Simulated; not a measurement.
# Sb2Mn2O7, PBE: a self-consistent calculation at fixed positions

Program: an electronic-structure code (development build), plane waves with its own PAW datasets. The cell is a known structure type with other elements put in, at an estimated volume. It was generated, and needn't be a real material.

## Input

Lengths are in Å, energies in eV and positions fractional. Keys for the starting density, mixing and convergence are left out.

```yaml
crystal:
  lattice:
    - [3.522833, 4.572936, 0.0]
    - [3.522833, -4.572936, 0.0]
    - [1.104292, 0.0, -4.89097]
  atoms:
    - { symbol: Sb, position: [0.77188, 0.77188, 0.4066] }
    - { symbol: Sb, position: [0.22812, 0.22812, 0.5934] }
    - { symbol: Mn, position: [0.69269, 0.30731, 0.0] }
    - { symbol: Mn, position: [0.30731, 0.69269, 0.0] }
    - { symbol: O, position: [0.6069, 0.6069, 0.7208] }
    - { symbol: O, position: [0.3931, 0.3931, 0.2792] }
    - { symbol: O, position: [0.0, 0.0, 0.5] }
    - { symbol: O, position: [0.6086, 0.926, 0.2164] }
    - { symbol: O, position: [0.074, 0.3914, 0.7836] }
    - { symbol: O, position: [0.3914, 0.074, 0.7836] }
    - { symbol: O, position: [0.926, 0.6086, 0.2164] }
kpoints:
  mp_grid: { grid: [4, 4, 4], shift: [0.0, 0.0, 0.0] }
magnetization:
  spin_polarized: false
scf:
  occupations: { method: fermi_dirac, width: 0.0309 }
  lower_state_search: "off"
hamiltonian:
  pseudopotentials: { kind: paw }
  xc: pbe
basis:
  ecutwfc: 420
```

## Result

- Free energy: -24724.1665 eV per cell, -2247.6515 eV per atom (its zero depends on the PAW datasets)
- Energy extrapolated to zero smearing: -24724.1200 eV per cell
- Valence electrons: 102
- k-points at the start of the run: 24
- Spin: not polarised

Electrons near each atom are the smooth valence density's integral over a sphere (radii in Å: Sb 1.40, Mn 1.40, O 0.95). The spheres may overlap, only waves up to 11 Å⁻¹ are summed, and the values aren't ionic charges.

| Atom | Electrons |
|---|---|
| Sb 1 | 15.36 |
| Sb 2 | 15.36 |
| Mn 3 | 13.91 |
| Mn 4 | 13.91 |
| O 5 | 5.82 |
| O 6 | 5.82 |
| O 7 | 6.04 |
| O 8 | 5.80 |
| O 9 | 5.80 |
| O 10 | 5.80 |
| O 11 | 5.80 |

Long-wave Fourier components of the smooth valence density, as its integral over the cell times exp(-iG·r), in electrons:

| h k l | d, Å | Re | Im |
|---|---|---|---|
| 0 1 0 | 5.494 | -7.76 | 0.00 |
| 1 0 0 | 5.494 | -7.76 | 0.00 |
| 0 0 1 | 4.891 | 3.19 | 0.00 |
| 1 -1 0 | 4.573 | 11.0 | 0.00 |
| 0 1 1 | 4.022 | 1.95 | 0.00 |
| 1 0 1 | 4.022 | 1.95 | 0.00 |
| 1 1 0 | 3.436 | -8.25 | 0.00 |
| 0 1 -1 | 3.370 | -27.7 | 0.00 |
| 1 0 -1 | 3.370 | -27.7 | 0.00 |
| 1 -1 1 | 3.340 | -40.2 | 0.00 |
| 1 -1 -1 | 3.340 | -40.2 | 0.00 |
| 1 1 1 | 3.158 | 42.4 | 0.00 |
| 1 -2 0 | 2.787 | 15.5 | 0.00 |
| 2 -1 0 | 2.787 | 15.5 | 0.00 |

This state isn't known to be the ground state.
